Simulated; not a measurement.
# O5Li5Bi, BLYP: a self-consistent calculation at fixed positions

Program: an electronic-structure code (development build), plane waves with its own PAW datasets. The cell is strained, with displaced atoms. It was generated, and needn't be a real material.

## Input

Lengths are in Å, energies in eV and positions fractional. Keys for the starting density, mixing and convergence are left out.

```yaml
crystal:
  lattice:
    - [0.003308, 4.236218, 0.017892]
    - [5.108204, -2.114136, -0.031876]
    - [2.058787, -0.022577, -5.656129]
  atoms:
    - { symbol: O, position: [0.513777, 0.963781, 0.900592] }
    - { symbol: O, position: [0.85766, 0.697575, 0.272009] }
    - { symbol: Li, position: [0.339168, 0.605517, 0.376318] }
    - { symbol: Bi, position: [0.964983, 0.008776, 0.018737] }
    - { symbol: Li, position: [0.711099, 0.442306, 0.666844] }
    - { symbol: O, position: [0.113784, 0.263387, 0.670494] }
    - { symbol: Li, position: [0.972376, 0.932917, 0.447651] }
    - { symbol: Li, position: [0.59072, 0.30048, 0.166941] }
    - { symbol: O, position: [0.903781, 0.677682, 0.805243] }
    - { symbol: O, position: [0.12798, 0.303421, 0.176613] }
    - { symbol: Li, position: [0.346728, 0.566465, 0.869228] }
kpoints:
  mp_grid: { grid: [5, 4, 3], shift: [0.0, 0.5, 0.0] }
magnetization:
  spin_polarized: false
scf:
  occupations: { method: fermi_dirac }
  lower_state_search: "off"
hamiltonian:
  pseudopotentials: { kind: paw }
  xc: blyp
basis:
  ecutwfc: 420
```

## Result

- Free energy: -16297.9699 eV per cell, -1481.6336 eV per atom (its zero depends on the PAW datasets)
- Energy extrapolated to zero smearing: -16297.9678 eV per cell
- Valence electrons: 60
- k-points at the start of the run: 30
- Spin: not polarised

Electrons near each atom are the smooth valence density's integral over a sphere (radii in Å: O 0.95, Li 1.40, Bi 1.40). The spheres may overlap, only waves up to 11 Å⁻¹ are summed, and the values aren't ionic charges.

| Atom | Electrons |
|---|---|
| O 1 | 5.64 |
| O 2 | 5.86 |
| Li 3 | 2.90 |
| Bi 4 | 13.67 |
| Li 5 | 3.67 |
| O 6 | 5.63 |
| Li 7 | 3.53 |
| Li 8 | 2.93 |
| O 9 | 5.62 |
| O 10 | 5.70 |
| Li 11 | 3.39 |

Long-wave Fourier components of the smooth valence density, as the integral over the cell of the density times exp(-iG·r), in electrons:

| h k l | d, Å | Re | Im |
|---|---|---|---|
| 0 0 1 | 5.647 | 15.1 | 1.18 |
| 0 1 0 | 4.794 | 5.03 | 0.42 |
| 0 1 1 | 4.504 | 11.6 | 0.22 |
| 1 0 0 | 3.881 | 17.1 | 2.47 |
| 1 -1 0 | 3.869 | 14.9 | 2.97 |
| 1 -1 -1 | 3.436 | 2.22 | 8.19 |
| 1 0 1 | 3.417 | 2.77 | -0.73 |
| 0 1 -1 | 3.155 | 10.2 | -0.50 |
| 1 0 -1 | 3.017 | 1.98 | 4.18 |
| 1 -1 1 | 2.992 | 2.04 | -2.04 |
| 0 1 2 | 2.914 | -1.00 | 1.38 |
| 0 0 2 | 2.823 | -4.66 | 0.66 |
| 1 -2 -1 | 2.612 | 6.78 | 7.54 |
| 1 1 1 | 2.611 | 4.10 | -0.67 |

This state isn't known to be the ground state.
